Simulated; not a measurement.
# FeW3C4, r2SCAN: a self-consistent calculation at fixed positions

Program: an electronic-structure code (development build), plane waves with its own PAW datasets. The cell is a known structure type with other elements put in, at an estimated volume. It was generated, and needn't be a real material.

## Input

Lengths are in Å, energies in eV and positions fractional. Keys for the starting density, mixing and convergence are left out.

```yaml
crystal:
  lattice:
    - [0.0, 4.241074, 0.0]
    - [3.260705, 0.0, 0.0]
    - [1.630352, 2.120537, -5.853714]
  atoms:
    - { symbol: Fe, position: [0.0, 0.5, 0.0] }
    - { symbol: W, position: [0.5, 0.0, 0.0] }
    - { symbol: W, position: [0.81111, 0.81111, 0.37778] }
    - { symbol: W, position: [0.18889, 0.18889, 0.62222] }
    - { symbol: C, position: [0.4598, 0.6252, 0.7496] }
    - { symbol: C, position: [0.7906, 0.6252, 0.7496] }
    - { symbol: C, position: [0.5402, 0.3748, 0.2504] }
    - { symbol: C, position: [0.2094, 0.3748, 0.2504] }
kpoints:
  mp_grid: { grid: [5, 6, 3], shift: [0.5, 0.0, 0.0] }
magnetization:
  spin_polarized: false
scf:
  occupations: { method: cold, width: 0.0131 }
  lower_state_search: "off"
hamiltonian:
  pseudopotentials: { kind: paw }
  xc: r2scan
basis:
  ecutwfc: 500
```

## Result

- Free energy: -36679.9155 eV per cell, -4584.9894 eV per atom (its zero depends on the PAW datasets)
- Energy extrapolated to zero smearing: -36679.9154 eV per cell
- Valence electrons: 74
- k-points at the start of the run: 46
- Spin: not polarised

Electrons near each atom are the smooth valence density's integral over a sphere (radii in Å: Fe 1.40, W 1.40, C 1.06). The spheres may overlap, only waves up to 11 Å⁻¹ are summed, and the values aren't ionic charges.

| Atom | Electrons |
|---|---|
| Fe 1 | 16.79 |
| W 2 | 12.75 |
| W 3 | 12.62 |
| W 4 | 12.62 |
| C 5 | 4.39 |
| C 6 | 4.39 |
| C 7 | 4.39 |
| C 8 | 4.39 |

Long-wave Fourier components of the smooth valence density, as its integral over the cell times exp(-iG·r), in electrons:

| h k l | d, Å | Re | Im |
|---|---|---|---|
| 0 0 1 | 5.854 | 9.40 | 0.00 |
| 1 0 0 | 3.987 | 6.64 | 0.00 |
| 1 0 1 | 3.987 | 6.64 | 0.00 |
| 0 1 0 | 3.141 | -5.09 | 0.00 |
| 0 1 1 | 3.141 | -5.09 | 0.00 |
| 0 0 2 | 2.927 | 9.88 | 0.00 |
| 1 0 2 | 2.872 | -5.15 | 0.00 |
| 1 0 -1 | 2.872 | -5.16 | 0.00 |
| 1 1 1 | 2.585 | -0.45 | 0.00 |
| 1 -1 0 | 2.585 | -0.45 | 0.00 |
| 0 1 2 | 2.502 | -9.71 | 0.00 |
| 0 1 -1 | 2.502 | -9.71 | 0.00 |
| 1 1 2 | 2.365 | -22.7 | 0.00 |
| 1 1 0 | 2.365 | -22.7 | 0.00 |

This state isn't known to be the ground state.
